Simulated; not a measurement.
# Be4Te4, a composed functional: a self-consistent calculation at fixed positions

Program: an electronic-structure code (development build), plane waves with its own PAW datasets. The cell is strained, with displaced atoms. It was generated, and needn't be a real material.

## Input

Lengths are in Å, energies in eV and positions fractional. Keys for the starting density, mixing and convergence are left out.

```yaml
crystal:
  lattice:
    - [-2.661098, 2.674943, 5.551658]
    - [2.711817, -2.735133, 5.607112]
    - [2.722895, 2.741475, -0.002368]
  atoms:
    - { symbol: Be, position: [0.013198, 0.982806, 0.004803] }
    - { symbol: Be, position: [0.988515, 0.48971, 0.498505] }
    - { symbol: Be, position: [0.485373, 0.016566, 0.501202] }
    - { symbol: Be, position: [0.504629, 0.50113, 0.984832] }
    - { symbol: Te, position: [0.112196, 0.126434, 0.504791] }
    - { symbol: Te, position: [0.132917, 0.622074, 0.00832] }
    - { symbol: Te, position: [0.627715, 0.132505, 0.997007] }
    - { symbol: Te, position: [0.622914, 0.627327, 0.500628] }
kpoints:
  mp_grid: { grid: [3, 3, 5], shift: [0.5, 0.5, 0.5] }
magnetization:
  spin_polarized: false
scf:
  occupations: { method: fermi_dirac }
  lower_state_search: "off"
hamiltonian:
  pseudopotentials: { kind: paw }
  xc: { exchange: r2scan, correlation: pbesol }
basis:
  ecutwfc: 500
```

## Result

- Free energy: -28396.6018 eV per cell, -3549.5752 eV per atom (its zero depends on the PAW datasets)
- Energy extrapolated to zero smearing: -28396.6018 eV per cell
- Valence electrons: 72
- k-points at the start of the run: 23
- Spin: not polarised

Electrons near each atom are the smooth valence density's integral over a sphere (radii in Å: Be 1.31, Te 1.40). The spheres may overlap, only waves up to 11 Å⁻¹ are summed, and the values aren't ionic charges.

| Atom | Electrons |
|---|---|
| Be 1 | 2.17 |
| Be 2 | 2.11 |
| Be 3 | 2.02 |
| Be 4 | 2.20 |
| Te 5 | 14.43 |
| Te 6 | 14.39 |
| Te 7 | 14.38 |
| Te 8 | 14.41 |

Long-wave Fourier components of the smooth valence density, as its integral over the cell times exp(-iG·r), in electrons:

| h k l | d, Å | Re | Im |
|---|---|---|---|
| 0 1 0 | 6.337 | -0.62 | -0.65 |
| 1 0 0 | 6.253 | 0.28 | 0.28 |
| 1 1 0 | 5.579 | 2.24 | -0.15 |
| 0 0 1 | 3.864 | 0.00 | 0.07 |
| 1 -1 0 | 3.812 | 0.01 | 1.35 |
| 1 2 0 | 3.362 | 1.22 | -0.97 |
| 2 1 0 | 3.324 | 1.10 | -1.01 |
| 0 1 -1 | 3.308 | -1.20 | -0.95 |
| 1 0 1 | 3.294 | -1.10 | -1.13 |
| 0 1 1 | 3.290 | 0.20 | 0.30 |
| 1 0 -1 | 3.280 | -0.35 | -0.37 |
| 1 1 -1 | 3.178 | 2.25 | 39.6 |
| 1 1 1 | 3.175 | 3.58 | 39.7 |
| 0 2 0 | 3.169 | 1.59 | -39.4 |

This state isn't known to be the ground state.
